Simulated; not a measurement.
# CB2TbNi2, PBE: a self-consistent calculation at fixed positions

Program: an electronic-structure code (development build), plane waves with its own PAW datasets. The cell matches entry 1521228 of the Crystallography Open Database, at 1.024 times its volume per atom.

## Input

Lengths are in Å, energies in eV and positions fractional. Keys for the starting density, mixing and convergence are left out.

```yaml
crystal:
  lattice:
    - [0.0, 3.575702, 0.0]
    - [3.575702, 0.0, 0.0]
    - [1.787851, 1.787851, -5.265643]
  atoms:
    - { symbol: C, position: [0.0, 0.0, 0.0] }
    - { symbol: B, position: [0.1425, 0.1425, 0.715] }
    - { symbol: B, position: [0.8575, 0.8575, 0.285] }
    - { symbol: Tb, position: [0.5, 0.5, 0.0] }
    - { symbol: Ni, position: [0.75, 0.25, 0.5] }
    - { symbol: Ni, position: [0.25, 0.75, 0.5] }
kpoints:
  mp_grid: { grid: [5, 5, 4], shift: [0.5, 0.5, 0.0] }
magnetization:
  spin_polarized: false
scf:
  occupations: { method: fermi_dirac }
  lower_state_search: "off"
hamiltonian:
  pseudopotentials: { kind: paw }
  xc: pbe
basis:
  ecutwfc: 420
```

## Result

- Free energy: -22183.8653 eV per cell, -3697.3109 eV per atom (its zero depends on the PAW datasets)
- Energy extrapolated to zero smearing: -22183.4559 eV per cell
- Valence electrons: 65
- k-points at the start of the run: 33
- Spin: not polarised

Electrons near each atom are the smooth valence density's integral over a sphere (radii in Å: C 1.06, B 1.15, Tb 1.40, Ni 1.38). The spheres may overlap, only waves up to 11 Å⁻¹ are summed, and the values aren't ionic charges.

| Atom | Electrons |
|---|---|
| C 1 | 4.19 |
| B 2 | 3.32 |
| B 3 | 3.32 |
| Tb 4 | 17.03 |
| Ni 5 | 18.06 |
| Ni 6 | 18.06 |

Long-wave Fourier components of the smooth valence density, as its integral over the cell times exp(-iG·r), in electrons:

| h k l | d, Å | Re | Im |
|---|---|---|---|
| 0 0 1 | 5.266 | -14.4 | 0.00 |
| 0 1 0 | 3.386 | -7.95 | 0.00 |
| 0 1 1 | 3.386 | -7.95 | 0.00 |
| 1 0 0 | 3.386 | -7.95 | 0.00 |
| 1 0 1 | 3.386 | -7.95 | 0.00 |
| 0 0 2 | 2.633 | 35.9 | 0.00 |
| 1 1 1 | 2.528 | -10.7 | 0.00 |
| 1 -1 0 | 2.528 | -10.7 | 0.00 |
| 0 1 2 | 2.505 | -9.77 | 0.00 |
| 0 1 -1 | 2.505 | -9.77 | 0.00 |
| 1 0 2 | 2.505 | -9.77 | 0.00 |
| 1 0 -1 | 2.505 | -9.77 | 0.00 |
| 1 1 0 | 2.279 | 33.4 | 0.00 |
| 1 1 2 | 2.279 | 33.4 | 0.00 |

This state isn't known to be the ground state.
